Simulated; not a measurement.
# Tb3La3SiGa2, r2SCAN: a self-consistent calculation at fixed positions

Program: an electronic-structure code (development build), plane waves with its own PAW datasets. The cell is a known structure type with other elements put in, at an estimated volume. It was generated, and needn't be a real material.

## Input

Lengths are in Å, energies in eV and positions fractional. Keys for the starting density, mixing and convergence are left out.

```yaml
crystal:
  lattice:
    - [7.706657, 0.0, 0.0]
    - [-3.853328, 6.674163, 0.0]
    - [0.0, 0.0, 4.712196]
  atoms:
    - { symbol: Tb, position: [0.564, 0.0, 0.5] }
    - { symbol: Tb, position: [0.436, 0.436, 0.5] }
    - { symbol: Tb, position: [0.0, 0.564, 0.5] }
    - { symbol: La, position: [0.244, 0.0, 0.0] }
    - { symbol: La, position: [0.756, 0.756, 0.0] }
    - { symbol: La, position: [0.0, 0.244, 0.0] }
    - { symbol: Si, position: [0.0, 0.0, 0.5] }
    - { symbol: Ga, position: [0.3333, 0.6667, 0.0] }
    - { symbol: Ga, position: [0.6667, 0.3333, 0.0] }
kpoints:
  mp_grid: { grid: [3, 3, 4], shift: [0.0, 0.0, 0.5] }
magnetization:
  spin_polarized: false
scf:
  occupations: { method: fermi_dirac }
  lower_state_search: standard
hamiltonian:
  pseudopotentials: { kind: paw }
  xc: r2scan
basis:
  ecutwfc: 500
```

## Result

- Free energy: -56871.2711 eV per cell, -6319.0301 eV per atom (its zero depends on the PAW datasets)
- Energy extrapolated to zero smearing: -56870.9454 eV per cell
- Valence electrons: 120
- k-points at the start of the run: 18 (the crystal's symmetry wasn't imposed)
- Spin: not polarised

Electrons near each atom are the smooth valence density's integral over a sphere (radii in Å: Tb 1.40, La 1.40, Si 1.40, Ga 1.40). The spheres may overlap, only waves up to 11 Å⁻¹ are summed, and the values aren't ionic charges.

| Atom | Electrons |
|---|---|
| Tb 1 | 16.77 |
| Tb 2 | 16.77 |
| Tb 3 | 16.77 |
| La 4 | 8.40 |
| La 5 | 8.40 |
| La 6 | 8.40 |
| Si 7 | 3.32 |
| Ga 8 | 12.17 |
| Ga 9 | 12.17 |

Long-wave Fourier components of the smooth valence density, as its integral over the cell times exp(-iG·r), in electrons:

| h k l | d, Å | Re | Im |
|---|---|---|---|
| 0 1 0 | 6.674 | -13.5 | 0.00 |
| 1 0 0 | 6.674 | -13.5 | 0.00 |
| 1 -1 0 | 6.674 | -13.5 | 0.00 |
| 0 0 1 | 4.712 | -4.21 | -0.01 |
| 1 1 0 | 3.853 | 1.93 | 9.55 |
| 1 -2 0 | 3.853 | 1.92 | 9.53 |
| 2 -1 0 | 3.853 | 1.92 | -9.53 |
| 0 1 1 | 3.849 | 5.28 | 0.01 |
| 0 1 -1 | 3.849 | 5.29 | 0.00 |
| 1 0 1 | 3.849 | 5.28 | 0.01 |
| 1 0 -1 | 3.849 | 5.29 | 0.00 |
| 1 -1 1 | 3.849 | 5.28 | 0.00 |
| 1 -1 -1 | 3.849 | 5.28 | 0.00 |
| 0 2 0 | 3.337 | 17.0 | -0.01 |

This state isn't known to be the ground state.
